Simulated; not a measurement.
# Yb3Pd3Tl3, r2SCAN: a self-consistent calculation at fixed positions

Program: an electronic-structure code (development build), plane waves with its own PAW datasets. The cell is strained, with displaced atoms. It was generated, and needn't be a real material.

## Input

Lengths are in Å, energies in eV and positions fractional. Keys for the starting density, mixing and convergence are left out.

```yaml
crystal:
  lattice:
    - [3.48962, 6.236369, -0.128949]
    - [-3.93506, 6.493544, 0.036344]
    - [-0.083492, -0.027006, 3.964499]
  atoms:
    - { symbol: Yb, position: [0.647334, 0.407712, 0.507673] }
    - { symbol: Yb, position: [0.396158, 0.982582, 0.543475] }
    - { symbol: Yb, position: [0.965049, 0.608228, 0.541516] }
    - { symbol: Pd, position: [0.969112, 0.040572, 0.477996] }
    - { symbol: Pd, position: [0.387467, 0.318322, 0.01045] }
    - { symbol: Pd, position: [0.646734, 0.669615, 0.03003] }
    - { symbol: Tl, position: [0.208579, 0.778283, 0.992399] }
    - { symbol: Tl, position: [0.734148, 0.020141, 0.01304] }
    - { symbol: Tl, position: [0.004104, 0.230859, 0.984208] }
kpoints:
  mp_grid: { grid: [3, 3, 5], shift: [0.5, 0.5, 0.5] }
magnetization:
  spin_polarized: false
scf:
  occupations: { method: gaussian, width: 0.0207 }
  lower_state_search: standard
hamiltonian:
  pseudopotentials: { kind: paw }
  xc: r2scan
basis:
  ecutwfc: 500
```

## Result

- Free energy: -96753.1771 eV per cell, -10750.3530 eV per atom (its zero depends on the PAW datasets)
- Energy extrapolated to zero smearing: -96753.1758 eV per cell
- Valence electrons: 165
- k-points at the start of the run: 23
- Spin: not polarised

Electrons near each atom are the smooth valence density's integral over a sphere (radii in Å: Yb 1.40, Pd 1.40, Tl 1.40). The spheres may overlap, only waves up to 11 Å⁻¹ are summed, and the values aren't ionic charges.

| Atom | Electrons |
|---|---|
| Yb 1 | 22.26 |
| Yb 2 | 22.12 |
| Yb 3 | 22.07 |
| Pd 4 | 17.85 |
| Pd 5 | 17.44 |
| Pd 6 | 17.49 |
| Tl 7 | 11.53 |
| Tl 8 | 11.71 |
| Tl 9 | 11.69 |

Long-wave Fourier components of the smooth valence density, as its integral over the cell times exp(-iG·r), in electrons:

| h k l | d, Å | Re | Im |
|---|---|---|---|
| 0 1 0 | 6.603 | 2.01 | -2.08 |
| 1 1 0 | 6.353 | 2.87 | -11.9 |
| 1 0 0 | 6.212 | -2.55 | 14.4 |
| 0 0 1 | 3.961 | -14.8 | 6.01 |
| 1 2 0 | 3.793 | 11.5 | -25.2 |
| 1 -1 0 | 3.703 | 3.44 | -27.1 |
| 2 1 0 | 3.570 | 12.1 | 20.3 |
| 0 1 1 | 3.444 | -4.29 | -1.53 |
| 1 0 -1 | 3.410 | -17.3 | -9.68 |
| 1 1 -1 | 3.386 | -3.09 | 19.2 |
| 0 1 -1 | 3.352 | -0.91 | -1.11 |
| 1 1 1 | 3.337 | -0.22 | 5.51 |
| 0 2 0 | 3.301 | 16.2 | -5.62 |
| 1 0 1 | 3.274 | -9.19 | -6.65 |

This state isn't known to be the ground state.
